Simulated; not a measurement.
# P2PdO2, PBEsol +U: a self-consistent calculation at fixed positions

Program: an electronic-structure code (development build), plane waves with its own PAW datasets. The cell is a known structure type with other elements put in, then strained and with its atoms displaced. It was generated, and needn't be a real material.

## Input

Lengths are in Å, energies in eV and positions fractional. Keys for the starting density, mixing and convergence are left out.

```yaml
crystal:
  lattice:
    - [-0.013369, 3.388836, 0.002509]
    - [3.3908, -0.013369, -0.021777]
    - [1.722036, 1.683895, -5.200372]
  atoms:
    - { symbol: P, position: [0.371268, 0.311671, 0.316025] }
    - { symbol: P, position: [0.647248, 0.625686, 0.708173] }
    - { symbol: Pd, position: [0.994087, 0.931231, 0.022841] }
    - { symbol: O, position: [0.703408, 0.209757, 0.514881] }
    - { symbol: O, position: [0.299342, 0.799266, 0.491298] }
kpoints:
  mp_grid: { grid: [6, 6, 4], shift: [0.5, 0.0, 0.0] }
magnetization:
  spin_polarized: false
scf:
  occupations: { method: fermi_dirac }
  lower_state_search: "off"
hamiltonian:
  pseudopotentials: { kind: paw }
  xc: pbesol
  hubbard:
    projectors: all-electron-ortho-atomic
    sites: [{ species: Pd, l: d, u_eff: 0.76 }]
basis:
  ecutwfc: 420
```

## Result

- Free energy: -9503.4186 eV per cell, -1900.6837 eV per atom (its zero depends on the PAW datasets)
- Energy extrapolated to zero smearing: -9503.3978 eV per cell
- Valence electrons: 40
- k-points at the start of the run: 72
- Spin: not polarised

Electrons near each atom are the smooth valence density's integral over a sphere (radii in Å: P 1.39, Pd 1.40, O 0.95). The spheres may overlap, only waves up to 11 Å⁻¹ are summed, and the values aren't ionic charges.

| Atom | Electrons |
|---|---|
| P 1 | 5.50 |
| P 2 | 4.73 |
| Pd 3 | 17.17 |
| O 4 | 5.77 |
| O 5 | 5.81 |

Eigenvalues of the Hubbard occupation matrices (for one spin):

- Pd 3 4d: 0.89 0.92 0.93 0.96 0.98

Long-wave Fourier components of the smooth valence density, as its integral over the cell times exp(-iG·r), in electrons:

| h k l | d, Å | Re | Im |
|---|---|---|---|
| 0 0 1 | 5.190 | 2.46 | -1.83 |
| 0 1 1 | 3.235 | 7.65 | 3.34 |
| 1 0 0 | 3.223 | 7.17 | 0.60 |
| 1 0 1 | 3.220 | 12.3 | -1.07 |
| 0 1 0 | 3.211 | 11.5 | 4.65 |
| 0 0 2 | 2.595 | 15.8 | -2.90 |
| 0 1 2 | 2.437 | 12.2 | 1.37 |
| 1 0 -1 | 2.423 | 13.7 | 1.78 |
| 1 0 2 | 2.419 | 9.72 | -2.63 |
| 0 1 -1 | 2.406 | 6.91 | 5.54 |
| 1 -1 0 | 2.406 | 2.92 | -4.19 |
| 1 1 1 | 2.388 | 4.12 | 3.46 |
| 1 -1 -1 | 2.192 | 14.6 | -1.77 |
| 1 1 2 | 2.176 | 13.9 | 1.03 |

This state isn't known to be the ground state.
